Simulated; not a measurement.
# NbPb, PBE with spin-orbit coupling: a self-consistent calculation at fixed positions

Program: an electronic-structure code (development build), plane waves with its own PAW datasets. The cell is a known structure type with other elements put in, at an estimated volume. It was generated, and needn't be a real material.

## Input

Lengths are in Å, energies in eV and positions fractional. Keys for the starting density, mixing and convergence are left out.

```yaml
crystal:
  lattice:
    - [3.51145537, 0.0, 0.0]
    - [0.0, 3.51145537, 0.0]
    - [0.0, 0.0, 3.51145537]
  atoms:
    - { symbol: Nb, position: [0.5, 0.5, 0.5], spin: 1, spin_axis: [0.0, 0.0, 1.0] }
    - { symbol: Pb, position: [0.0, 0.0, 0.0] }
kpoints:
  mp_grid: { grid: [5, 5, 5], shift: [0.0, 0.0, 0.0] }
magnetization:
  noncollinear: true
  spin_orbit: true
scf:
  occupations: { method: cold, width: 0.2268 }
hamiltonian:
  pseudopotentials: { kind: paw_fr }
  xc: pbe
basis:
  ecutwfc: 420
```

## Result

- Free energy: -16497.3545 eV per cell, -8248.6773 eV per atom (its zero depends on the PAW datasets)
- Energy extrapolated to zero smearing: -16497.3592 eV per cell
- Valence electrons: 27
- k-points at the start of the run: 18
- Spin: spinor wavefunctions, with every site's spin moment under 0.01 μB

Electrons near each atom are the smooth valence density's integral over a sphere (radii in Å: Nb 1.40, Pb 1.40). The spheres may overlap, only waves up to 11 Å⁻¹ are summed, and the values aren't ionic charges.

| Atom | Electrons |
|---|---|
| Nb 1 | 11.18 |
| Pb 2 | 12.27 |

Long-wave Fourier components of the smooth valence density, as its integral over the cell times exp(-iG·r), in electrons:

| h k l | d, Å | Re | Im |
|---|---|---|---|
| 0 0 1 | 3.511 | 0.79 | 0.00 |
| 0 1 0 | 3.511 | 0.79 | 0.00 |
| 1 0 0 | 3.511 | 0.79 | 0.00 |
| 0 1 1 | 2.483 | 11.2 | 0.00 |
| 0 1 -1 | 2.483 | 11.2 | 0.00 |
| 1 0 1 | 2.483 | 11.2 | 0.00 |
| 1 0 -1 | 2.483 | 11.2 | 0.00 |
| 1 1 0 | 2.483 | 11.2 | 0.00 |
| 1 -1 0 | 2.483 | 11.2 | 0.00 |
| 1 1 1 | 2.027 | 0.55 | 0.00 |
| 1 1 -1 | 2.027 | 0.55 | 0.00 |
| 1 -1 1 | 2.027 | 0.55 | 0.00 |
| 1 -1 -1 | 2.027 | 0.55 | 0.00 |
| 0 0 2 | 1.756 | 6.18 | 0.00 |

This state isn't known to be the ground state.
